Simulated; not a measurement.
# K2Mg4Se6, a composed functional: a self-consistent calculation at fixed positions

Program: an electronic-structure code (development build), plane waves with its own PAW datasets. The cell is a known structure type with other elements put in, at an estimated volume. It was generated, and needn't be a real material.

## Input

Lengths are in Å, energies in eV and positions fractional. Keys for the starting density, mixing and convergence are left out.

```yaml
crystal:
  lattice:
    - [4.739311, 5.781524, 0.0]
    - [4.739311, -5.781524, 0.0]
    - [0.0, 0.0, -5.679636]
  atoms:
    - { symbol: K, position: [0.6744, 0.3256, 0.75] }
    - { symbol: K, position: [0.3256, 0.6744, 0.25] }
    - { symbol: Mg, position: [0.8488, 0.8488, 0.0] }
    - { symbol: Mg, position: [0.1512, 0.1512, 0.5] }
    - { symbol: Mg, position: [0.1512, 0.1512, 0.0] }
    - { symbol: Mg, position: [0.8488, 0.8488, 0.5] }
    - { symbol: Se, position: [0.1159, 0.8841, 0.75] }
    - { symbol: Se, position: [0.8841, 0.1159, 0.25] }
    - { symbol: Se, position: [0.6007, 0.8303, 0.75] }
    - { symbol: Se, position: [0.3993, 0.1697, 0.25] }
    - { symbol: Se, position: [0.8303, 0.6007, 0.25] }
    - { symbol: Se, position: [0.1697, 0.3993, 0.75] }
kpoints:
  mp_grid: { grid: [3, 3, 3], shift: [0.0, 0.0, 0.0] }
magnetization:
  spin_polarized: false
scf:
  occupations: { method: fermi_dirac }
  lower_state_search: "off"
hamiltonian:
  pseudopotentials: { kind: paw }
  xc: { exchange: b88, correlation: pbe }
basis:
  ecutwfc: 420
```

## Result

- Free energy: -43678.6052 eV per cell, -3639.8838 eV per atom (its zero depends on the PAW datasets)
- Energy extrapolated to zero smearing: -43678.4319 eV per cell
- Valence electrons: 154
- k-points at the start of the run: 8
- Spin: not polarised

Electrons near each atom are the smooth valence density's integral over a sphere (radii in Å: K 1.40, Mg 1.40, Se 1.40). The spheres may overlap, only waves up to 11 Å⁻¹ are summed, and the values aren't ionic charges.

| Atom | Electrons |
|---|---|
| K 1 | 7.79 |
| K 2 | 7.79 |
| Mg 3 | 9.61 |
| Mg 4 | 9.61 |
| Mg 5 | 9.61 |
| Mg 6 | 9.61 |
| Se 7 | 15.26 |
| Se 8 | 15.26 |
| Se 9 | 15.09 |
| Se 10 | 15.09 |
| Se 11 | 15.09 |
| Se 12 | 15.09 |

Long-wave Fourier components of the smooth valence density, as its integral over the cell times exp(-iG·r), in electrons:

| h k l | d, Å | Re | Im |
|---|---|---|---|
| 0 1 0 | 7.330 | 26.8 | 0.00 |
| 1 0 0 | 7.330 | 26.8 | 0.00 |
| 1 -1 0 | 5.782 | 37.3 | 0.00 |
| 1 1 0 | 4.739 | -19.6 | 0.00 |
| 0 1 1 | 4.490 | -13.6 | 0.00 |
| 0 1 -1 | 4.490 | 13.6 | 0.00 |
| 1 0 1 | 4.490 | 13.6 | 0.00 |
| 1 0 -1 | 4.490 | -13.6 | 0.00 |
| 1 -1 1 | 4.052 | -15.4 | 0.00 |
| 1 -1 -1 | 4.052 | 15.4 | 0.00 |
| 0 2 0 | 3.665 | -19.7 | 0.00 |
| 2 0 0 | 3.665 | -19.7 | 0.00 |
| 1 -2 0 | 3.570 | 21.1 | 0.00 |
| 2 -1 0 | 3.570 | 21.1 | 0.00 |

This state isn't known to be the ground state.
